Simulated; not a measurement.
# Se2KCu2, PBE with spin-orbit coupling: a self-consistent calculation at fixed positions

Program: an electronic-structure code (development build), plane waves with its own PAW datasets. The cell is a known structure type with other elements put in, at an estimated volume. It was generated, and needn't be a real material.

## Input

Lengths are in Å, energies in eV and positions fractional. Keys for the starting density, mixing and convergence are left out.

```yaml
crystal:
  lattice:
    - [0.0, 3.922303, 0.0]
    - [3.922303, 0.0, 0.0]
    - [1.961151, 1.961151, -6.753012]
  atoms:
    - { symbol: Se, position: [0.36, 0.36, 0.28] }
    - { symbol: Se, position: [0.64, 0.64, 0.72] }
    - { symbol: K, position: [0.0, 0.0, 0.0] }
    - { symbol: Cu, position: [0.75, 0.25, 0.5] }
    - { symbol: Cu, position: [0.25, 0.75, 0.5] }
kpoints:
  mp_grid: { grid: [5, 5, 3], shift: [0.0, 0.0, 0.5] }
magnetization:
  noncollinear: true
  spin_orbit: true
scf:
  occupations: { method: fermi_dirac, width: 0.0358 }
hamiltonian:
  pseudopotentials: { kind: paw_fr }
  xc: pbe
basis:
  ecutwfc: 420
```

## Result

- Free energy: -25730.0384 eV per cell, -5146.0077 eV per atom (its zero depends on the PAW datasets)
- Energy extrapolated to zero smearing: -25730.0331 eV per cell
- Valence electrons: 79
- k-points at the start of the run: 24
- Spin: spinor wavefunctions, with every site's spin moment under 0.01 μB

Electrons near each atom are the smooth valence density's integral over a sphere (radii in Å: Se 1.40, K 1.40, Cu 1.40). The spheres may overlap, only waves up to 11 Å⁻¹ are summed, and the values aren't ionic charges.

| Atom | Electrons |
|---|---|
| Se 1 | 15.10 |
| Se 2 | 15.10 |
| K 3 | 7.87 |
| Cu 4 | 18.59 |
| Cu 5 | 18.59 |

Long-wave Fourier components of the smooth valence density, as its integral over the cell times exp(-iG·r), in electrons:

| h k l | d, Å | Re | Im |
|---|---|---|---|
| 0 0 1 | 6.753 | -33.5 | 0.00 |
| 0 1 0 | 3.767 | -9.79 | 0.00 |
| 0 1 1 | 3.767 | -9.79 | 0.00 |
| 1 0 0 | 3.767 | -9.79 | 0.00 |
| 1 0 1 | 3.767 | -9.79 | 0.00 |
| 0 0 2 | 3.377 | 14.3 | 0.00 |
| 0 1 2 | 2.957 | 23.8 | 0.00 |
| 0 1 -1 | 2.957 | 23.8 | 0.00 |
| 1 0 2 | 2.957 | 23.8 | 0.00 |
| 1 0 -1 | 2.957 | 23.8 | 0.00 |
| 1 -1 0 | 2.773 | -2.70 | 0.00 |
| 1 1 1 | 2.773 | -2.70 | 0.00 |
| 1 -1 1 | 2.566 | 27.6 | 0.00 |
| 1 -1 -1 | 2.566 | 27.6 | 0.00 |

This state isn't known to be the ground state.
